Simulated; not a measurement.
# Be4P4, a composed functional: a self-consistent calculation at fixed positions

Program: an electronic-structure code (development build), plane waves with its own PAW datasets. The cell is a known structure type with other elements put in, then strained and with its atoms displaced. It was generated, and needn't be a real material.

## Input

Lengths are in Å, energies in eV and positions fractional. Keys for the starting density, mixing and convergence are left out.

```yaml
crystal:
  lattice:
    - [5.659984, 0.032562, 0.07123]
    - [0.029415, 5.090989, 0.022773]
    - [0.037534, 0.013283, 2.990523]
  atoms:
    - { symbol: Be, position: [0.168233, 0.001877, 0.245636] }
    - { symbol: Be, position: [0.835733, 0.995171, 0.741107] }
    - { symbol: Be, position: [0.65113, 0.505809, 0.756071] }
    - { symbol: Be, position: [0.354497, 0.492887, 0.272428] }
    - { symbol: P, position: [0.627392, 0.194507, 0.269449] }
    - { symbol: P, position: [0.373619, 0.79516, 0.746216] }
    - { symbol: P, position: [0.12707, 0.291578, 0.751021] }
    - { symbol: P, position: [0.867679, 0.701204, 0.256655] }
kpoints:
  mp_grid: { grid: [3, 4, 6], shift: [0.5, 0.0, 0.5] }
magnetization:
  spin_polarized: false
scf:
  occupations: { method: fermi_dirac }
  lower_state_search: "off"
hamiltonian:
  pseudopotentials: { kind: paw }
  xc: { exchange: rpbe, correlation: pbe }
basis:
  ecutwfc: 420
```

## Result

- Free energy: -3406.9573 eV per cell, -425.8697 eV per atom (its zero depends on the PAW datasets)
- Energy extrapolated to zero smearing: -3406.9063 eV per cell
- Valence electrons: 28
- k-points at the start of the run: 36
- Spin: not polarised

Electrons near each atom are the smooth valence density's integral over a sphere (radii in Å: Be 1.31, P 1.39). The spheres may overlap, only waves up to 11 Å⁻¹ are summed, and the values aren't ionic charges.

| Atom | Electrons |
|---|---|
| Be 1 | 2.66 |
| Be 2 | 2.69 |
| Be 3 | 2.67 |
| Be 4 | 2.65 |
| P 5 | 4.84 |
| P 6 | 4.87 |
| P 7 | 4.80 |
| P 8 | 4.81 |

Long-wave Fourier components of the smooth valence density, as its integral over the cell times exp(-iG·r), in electrons:

| h k l | d, Å | Re | Im |
|---|---|---|---|
| 1 0 0 | 5.658 | -0.36 | 0.11 |
| 0 1 0 | 5.091 | 0.22 | 0.04 |
| 1 1 0 | 3.806 | -0.25 | -0.14 |
| 1 -1 0 | 3.763 | 0.16 | 0.11 |
| 0 0 1 | 2.990 | -0.44 | 0.03 |
| 2 0 0 | 2.829 | -1.06 | 0.02 |
| 1 0 1 | 2.671 | 2.58 | -0.08 |
| 1 0 -1 | 2.616 | -2.20 | -0.15 |
| 0 1 1 | 2.588 | -0.02 | 0.04 |
| 0 1 -1 | 2.568 | 0.05 | 0.09 |
| 0 2 0 | 2.545 | -2.52 | -0.23 |
| 2 1 0 | 2.485 | -4.19 | -0.17 |
| 2 -1 0 | 2.461 | 3.72 | -0.04 |
| 1 1 1 | 2.378 | 2.25 | -0.11 |

This state isn't known to be the ground state.
